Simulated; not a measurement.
# RuGe, r2SCAN with spin-orbit coupling: a self-consistent calculation at fixed positions

Program: an electronic-structure code (development build), plane waves with its own PAW datasets. The cell is a known structure type with other elements put in, then strained and with its atoms displaced. It was generated, and needn't be a real material.

## Input

Lengths are in Å, energies in eV and positions fractional. Keys for the starting density, mixing and convergence are left out.

```yaml
crystal:
  lattice:
    - [0.022104, 2.435449, 2.407254]
    - [2.601681, -0.034979, 2.464337]
    - [2.650863, 2.541714, -0.084161]
  atoms:
    - { symbol: Ru, position: [0.980058, 0.002217, 0.000804], spin: 2, spin_axis: [0.72162, 0.69191, -0.02291] }
    - { symbol: Ge, position: [0.499544, 0.501182, 0.51055] }
kpoints:
  mp_grid: { grid: [6, 6, 6], shift: [0.0, 0.5, 0.5] }
magnetization:
  noncollinear: true
  spin_orbit: true
scf:
  occupations: { method: cold, width: 0.0492 }
hamiltonian:
  pseudopotentials: { kind: paw_fr }
  xc: r2scan
basis:
  ecutwfc: 500
```

## Result

- Free energy: -10183.8623 eV per cell, -5091.9312 eV per atom (its zero depends on the PAW datasets)
- Energy extrapolated to zero smearing: -10183.8622 eV per cell
- Valence electrons: 30
- k-points at the start of the run: 216
- Spin: spinor wavefunctions, with every site's spin moment under 0.01 μB

Electrons near each atom are the smooth valence density's integral over a sphere (radii in Å: Ru 1.40, Ge 1.40). The spheres may overlap, only waves up to 11 Å⁻¹ are summed, and the values aren't ionic charges.

| Atom | Electrons |
|---|---|
| Ru 1 | 15.27 |
| Ge 2 | 13.29 |

Long-wave Fourier components of the smooth valence density, as the integral over the cell of the density times exp(-iG·r), in electrons:

| h k l | d, Å | Re | Im |
|---|---|---|---|
| 0 0 1 | 3.016 | 0.09 | 0.60 |
| 0 1 0 | 2.941 | -0.02 | -0.06 |
| 1 1 1 | 2.881 | -0.12 | 1.69 |
| 1 0 0 | 2.849 | -0.20 | 1.15 |
| 0 1 1 | 2.614 | 17.2 | -0.81 |
| 1 0 1 | 2.502 | 16.5 | 0.42 |
| 1 1 0 | 2.475 | 16.3 | 0.84 |
| 1 1 2 | 1.833 | 11.7 | -0.43 |
| 0 1 -1 | 1.812 | 11.5 | 0.35 |
| 1 0 -1 | 1.806 | 11.5 | 1.09 |
| 1 2 1 | 1.789 | 11.3 | -0.09 |
| 1 -1 0 | 1.784 | 11.3 | 0.72 |
| 2 1 1 | 1.712 | 10.6 | 0.56 |
| 0 1 2 | 1.587 | -2.31 | 0.74 |

This state isn't known to be the ground state.
